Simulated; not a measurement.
# N6Na4K2B2, r2SCAN: a self-consistent calculation at fixed positions

Program: an electronic-structure code (development build), plane waves with its own PAW datasets. The cell is a known structure type with other elements put in, at an estimated volume. It was generated, and needn't be a real material.

## Input

Lengths are in Å, energies in eV and positions fractional. Keys for the starting density, mixing and convergence are left out.

```yaml
crystal:
  lattice:
    - [6.003543, 0.0, 0.0]
    - [0.0, 5.569109, 0.0]
    - [0.0, 0.0, 5.535309]
  atoms:
    - { symbol: "N", position: [0.25, 0.75, 0.0428] }
    - { symbol: "N", position: [0.75, 0.25, 0.9572] }
    - { symbol: Na, position: [0.48, 0.75, 0.371] }
    - { symbol: Na, position: [0.02, 0.75, 0.371] }
    - { symbol: Na, position: [0.98, 0.25, 0.629] }
    - { symbol: Na, position: [0.52, 0.25, 0.629] }
    - { symbol: "N", position: [0.25, 0.9623, 0.652] }
    - { symbol: "N", position: [0.25, 0.5377, 0.652] }
    - { symbol: "N", position: [0.75, 0.0377, 0.348] }
    - { symbol: "N", position: [0.75, 0.4623, 0.348] }
    - { symbol: K, position: [0.75, 0.75, 0.9177] }
    - { symbol: K, position: [0.25, 0.25, 0.0823] }
    - { symbol: B, position: [0.25, 0.75, 0.7948] }
    - { symbol: B, position: [0.75, 0.25, 0.2052] }
kpoints:
  mp_grid: { grid: [3, 3, 3], shift: [0.5, 0.0, 0.5] }
magnetization:
  spin_polarized: false
scf:
  occupations: { method: fermi_dirac }
  lower_state_search: "off"
hamiltonian:
  pseudopotentials: { kind: paw }
  xc: r2scan
basis:
  ecutwfc: 500
```

## Result

- Free energy: -11660.3329 eV per cell, -832.8809 eV per atom (its zero depends on the PAW datasets)
- Energy extrapolated to zero smearing: -11660.1960 eV per cell
- Valence electrons: 90
- k-points at the start of the run: 8
- Spin: not polarised

Electrons near each atom are the smooth valence density's integral over a sphere (radii in Å: N 1.02, Na 1.40, K 1.40, B 1.15). The spheres may overlap, only waves up to 11 Å⁻¹ are summed, and the values aren't ionic charges.

| Atom | Electrons |
|---|---|
| N 1 | 4.94 |
| N 2 | 4.94 |
| Na 3 | 8.65 |
| Na 4 | 8.65 |
| Na 5 | 8.65 |
| Na 6 | 8.65 |
| N 7 | 4.88 |
| N 8 | 4.88 |
| N 9 | 4.88 |
| N 10 | 4.88 |
| K 11 | 7.88 |
| K 12 | 7.88 |
| B 13 | 4.98 |
| B 14 | 4.98 |

Long-wave Fourier components of the smooth valence density, as its integral over the cell times exp(-iG·r), in electrons:

| h k l | d, Å | Re | Im |
|---|---|---|---|
| 0 0 1 | 5.535 | -9.98 | 0.00 |
| 1 1 0 | 4.083 | 7.20 | 0.00 |
| 1 -1 0 | 4.083 | -7.20 | 0.00 |
| 1 0 1 | 4.069 | 6.02 | 0.00 |
| 1 0 -1 | 4.069 | -6.02 | 0.00 |
| 0 1 1 | 3.926 | 11.0 | 0.00 |
| 0 1 -1 | 3.926 | -11.0 | 0.00 |
| 1 1 1 | 3.286 | -5.77 | 0.00 |
| 1 1 -1 | 3.286 | -5.77 | 0.00 |
| 1 -1 1 | 3.286 | 5.77 | 0.00 |
| 1 -1 -1 | 3.286 | 5.77 | 0.00 |
| 2 0 0 | 3.002 | -7.29 | 0.00 |
| 0 2 0 | 2.785 | -32.5 | 0.00 |
| 0 0 2 | 2.768 | 2.94 | 0.00 |

This state isn't known to be the ground state.
